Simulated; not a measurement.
# SmS2Rb, r2SCAN: a self-consistent calculation at fixed positions

Program: an electronic-structure code (development build), plane waves with its own PAW datasets. The cell matches entry 4030794 of the Crystallography Open Database, at 1.009 times its volume per atom.

## Input

Lengths are in Å, energies in eV and positions fractional. Keys for the starting density, mixing and convergence are left out.

```yaml
crystal:
  lattice:
    - [2.077874, 3.598981, 0.0]
    - [-2.077874, 3.598981, 0.0]
    - [0.0, -2.39932, 7.650138]
  atoms:
    - { symbol: Sm, position: [0.5, 0.5, 0.5] }
    - { symbol: S, position: [0.2321, 0.2321, 0.6963] }
    - { symbol: S, position: [0.7679, 0.7679, 0.3037] }
    - { symbol: Rb, position: [0.0, 0.0, 0.0] }
kpoints:
  mp_grid: { grid: [5, 5, 3], shift: [0.5, 0.5, 0.5] }
magnetization:
  spin_polarized: false
scf:
  occupations: { method: fermi_dirac }
hamiltonian:
  pseudopotentials: { kind: paw }
  xc: r2scan
basis:
  ecutwfc: 500
```

## Result

- Free energy: -13350.8429 eV per cell, -3337.7107 eV per atom (its zero depends on the PAW datasets)
- Energy extrapolated to zero smearing: -13350.7303 eV per cell
- Valence electrons: 37
- k-points at the start of the run: 38 (the crystal's symmetry wasn't imposed)
- Spin: not polarised

Electrons near each atom are the smooth valence density's integral over a sphere (radii in Å: Sm 1.40, S 1.32, Rb 1.40). The spheres may overlap, only waves up to 11 Å⁻¹ are summed, and the values aren't ionic charges.

| Atom | Electrons |
|---|---|
| Sm 1 | 13.58 |
| S 2 | 5.37 |
| S 3 | 5.37 |
| Rb 4 | 7.48 |

Long-wave Fourier components of the smooth valence density, as its integral over the cell times exp(-iG·r), in electrons:

| h k l | d, Å | Re | Im |
|---|---|---|---|
| 0 0 1 | 7.650 | -10.0 | 0.00 |
| 0 0 2 | 3.825 | 9.94 | 0.00 |
| 0 1 0 | 3.555 | -4.07 | 0.00 |
| 1 0 0 | 3.555 | -4.07 | 0.00 |
| 1 1 -1 | 3.555 | -4.07 | 0.00 |
| 0 1 -1 | 3.434 | 8.09 | 0.00 |
| 1 0 -1 | 3.434 | 8.08 | 0.00 |
| 1 1 0 | 3.434 | 8.10 | 0.00 |
| 0 1 1 | 3.049 | 18.0 | 0.00 |
| 1 0 1 | 3.049 | 18.0 | 0.00 |
| 1 1 -2 | 3.049 | 18.0 | 0.00 |
| 0 1 -2 | 2.832 | -1.72 | 0.00 |
| 1 0 -2 | 2.832 | -1.71 | 0.00 |
| 1 1 1 | 2.832 | -1.72 | 0.00 |

This state isn't known to be the ground state.
